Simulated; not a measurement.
# S8Cd2Ge2Li4, PBE: a self-consistent calculation at fixed positions

Program: an electronic-structure code (development build), plane waves with its own PAW datasets. The cell is a crystal's, with a point defect. It was generated, and needn't be a real material.

## Input

Lengths are in Å, energies in eV and positions fractional. Keys for the starting density, mixing and convergence are left out.

```yaml
crystal:
  lattice:
    - [7.726756, -0.012968, 0.005636]
    - [-0.01148, 6.830987, -0.004286]
    - [0.004639, -0.003985, 6.370791]
  atoms:
    - { symbol: S, position: [0.991756, 0.859155, 0.326146] }
    - { symbol: Cd, position: [0.476075, 0.162347, 0.883554] }
    - { symbol: Ge, position: [0.512669, 0.809322, 0.36558] }
    - { symbol: Ge, position: [0.984352, 0.158105, 0.882668] }
    - { symbol: Li, position: [0.765012, 0.679777, 0.896432] }
    - { symbol: Li, position: [0.739338, 0.345646, 0.415876] }
    - { symbol: Li, position: [0.226169, 0.6622, 0.885954] }
    - { symbol: Li, position: [0.26686, 0.320849, 0.363399] }
    - { symbol: S, position: [0.985019, 0.883364, 0.747392] }
    - { symbol: S, position: [0.506132, 0.139901, 0.247723] }
    - { symbol: S, position: [0.709474, 0.624059, 0.2735] }
    - { symbol: S, position: [0.779229, 0.313125, 0.752154] }
    - { symbol: Cd, position: [0.27485, 0.652568, 0.243813] }
    - { symbol: S, position: [0.241841, 0.333333, 0.724918] }
    - { symbol: S, position: [0.472734, 0.812195, 0.701494] }
    - { symbol: S, position: [0.009453, 0.217826, 0.253295] }
kpoints:
  mp_grid: { grid: [3, 3, 3], shift: [0.5, 0.5, 0.0] }
magnetization:
  spin_polarized: false
scf:
  occupations: { method: fermi_dirac }
  lower_state_search: "off"
hamiltonian:
  pseudopotentials: { kind: paw }
  xc: pbe
basis:
  ecutwfc: 420
```

## Result

- Free energy: -33139.6512 eV per cell, -2071.2282 eV per atom (its zero depends on the PAW datasets)
- Energy extrapolated to zero smearing: -33139.5950 eV per cell
- Valence electrons: 128
- k-points at the start of the run: 14
- Spin: not polarised

Electrons near each atom are the smooth valence density's integral over a sphere (radii in Å: S 1.32, Cd 1.40, Ge 1.40, Li 1.40). The spheres may overlap, only waves up to 11 Å⁻¹ are summed, and the values aren't ionic charges.

| Atom | Electrons |
|---|---|
| S 1 | 5.03 |
| Cd 2 | 18.86 |
| Ge 3 | 13.59 |
| Ge 4 | 13.38 |
| Li 5 | 2.66 |
| Li 6 | 3.27 |
| Li 7 | 2.85 |
| Li 8 | 3.22 |
| S 9 | 5.44 |
| S 10 | 5.39 |
| S 11 | 5.50 |
| S 12 | 5.52 |
| Cd 13 | 18.93 |
| S 14 | 5.35 |
| S 15 | 5.41 |
| S 16 | 5.22 |

Long-wave Fourier components of the smooth valence density, as the integral over the cell of the density times exp(-iG·r), in electrons:

| h k l | d, Å | Re | Im |
|---|---|---|---|
| 1 0 0 | 7.727 | -15.9 | -14.0 |
| 0 1 0 | 6.831 | 10.7 | -1.83 |
| 0 0 1 | 6.371 | 9.66 | -6.49 |
| 1 -1 0 | 5.126 | -11.0 | 15.1 |
| 1 1 0 | 5.109 | 6.27 | -1.42 |
| 1 0 1 | 4.919 | -6.91 | 4.94 |
| 1 0 -1 | 4.912 | 14.8 | -9.73 |
| 0 1 -1 | 4.662 | -24.9 | -35.4 |
| 0 1 1 | 4.656 | 38.9 | -6.37 |
| 1 -1 1 | 3.998 | 15.5 | -0.79 |
| 1 -1 -1 | 3.990 | -16.7 | -18.2 |
| 1 1 1 | 3.986 | -2.54 | 1.25 |
| 1 1 -1 | 3.986 | 3.65 | 19.2 |
| 2 0 0 | 3.863 | 20.5 | 10.4 |

This state isn't known to be the ground state.
